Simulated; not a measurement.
# Lu2O6B2, PBE: a self-consistent calculation at fixed positions

Program: an electronic-structure code (development build), plane waves with its own PAW datasets. The cell matches entry 2300379 of the Crystallography Open Database, at 1.038 times its volume per atom.

## Input

Lengths are in Å, energies in eV and positions fractional. Keys for the starting density, mixing and convergence are left out.

```yaml
crystal:
  lattice:
    - [2.488415, 4.310056, 0.0]
    - [-2.488415, 4.310056, 0.0]
    - [-2.488415, 1.436682, 5.471647]
  atoms:
    - { symbol: Lu, position: [0.0, 0.0, 0.0] }
    - { symbol: Lu, position: [0.5, 0.0, 0.5] }
    - { symbol: O, position: [0.9713, 0.7787, 0.75] }
    - { symbol: O, position: [0.25, 0.2213, 0.75] }
    - { symbol: O, position: [0.5287, 0.5, 0.75] }
    - { symbol: O, position: [0.0287, 0.2213, 0.25] }
    - { symbol: O, position: [0.75, 0.7787, 0.25] }
    - { symbol: O, position: [0.4713, 0.5, 0.25] }
    - { symbol: B, position: [0.25, 0.5, 0.75] }
    - { symbol: B, position: [0.75, 0.5, 0.25] }
kpoints:
  mp_grid: { grid: [4, 5, 4], shift: [0.0, 0.5, 0.0] }
magnetization:
  spin_polarized: false
scf:
  occupations: { method: fermi_dirac }
  lower_state_search: "off"
hamiltonian:
  pseudopotentials: { kind: paw }
  xc: pbe
basis:
  ecutwfc: 420
```

## Result

- Free energy: -33197.0010 eV per cell, -3319.7001 eV per atom (its zero depends on the PAW datasets)
- Energy extrapolated to zero smearing: -33197.0010 eV per cell
- Valence electrons: 92
- k-points at the start of the run: 42
- Spin: not polarised

Electrons near each atom are the smooth valence density's integral over a sphere (radii in Å: Lu 1.40, O 0.95, B 1.15). The spheres may overlap, only waves up to 11 Å⁻¹ are summed, and the values aren't ionic charges.

| Atom | Electrons |
|---|---|
| Lu 1 | 22.92 |
| Lu 2 | 22.92 |
| O 3 | 5.89 |
| O 4 | 5.89 |
| O 5 | 5.89 |
| O 6 | 5.89 |
| O 7 | 5.89 |
| O 8 | 5.89 |
| B 9 | 5.20 |
| B 10 | 5.20 |

Long-wave Fourier components of the smooth valence density, as its integral over the cell times exp(-iG·r), in electrons:

| h k l | d, Å | Re | Im |
|---|---|---|---|
| 1 0 -1 | 3.816 | 28.8 | 0.00 |
| 0 1 0 | 3.816 | 28.8 | 0.00 |
| 1 1 1 | 3.816 | 28.8 | 0.00 |
| 1 0 1 | 2.972 | 42.3 | 0.00 |
| 0 1 2 | 2.972 | 42.3 | 0.00 |
| 1 1 -1 | 2.972 | 42.3 | 0.00 |
| 0 0 2 | 2.736 | 4.81 | 0.00 |
| 1 -1 -1 | 2.488 | 21.9 | 0.00 |
| 2 1 0 | 2.488 | 21.9 | 0.00 |
| 1 2 1 | 2.488 | 21.9 | 0.00 |
| 1 -1 0 | 2.265 | 16.7 | 0.00 |
| 1 -1 -2 | 2.265 | -16.7 | 0.00 |
| 1 2 0 | 2.265 | -16.7 | 0.00 |
| 1 2 2 | 2.265 | 16.7 | 0.00 |

This state isn't known to be the ground state.
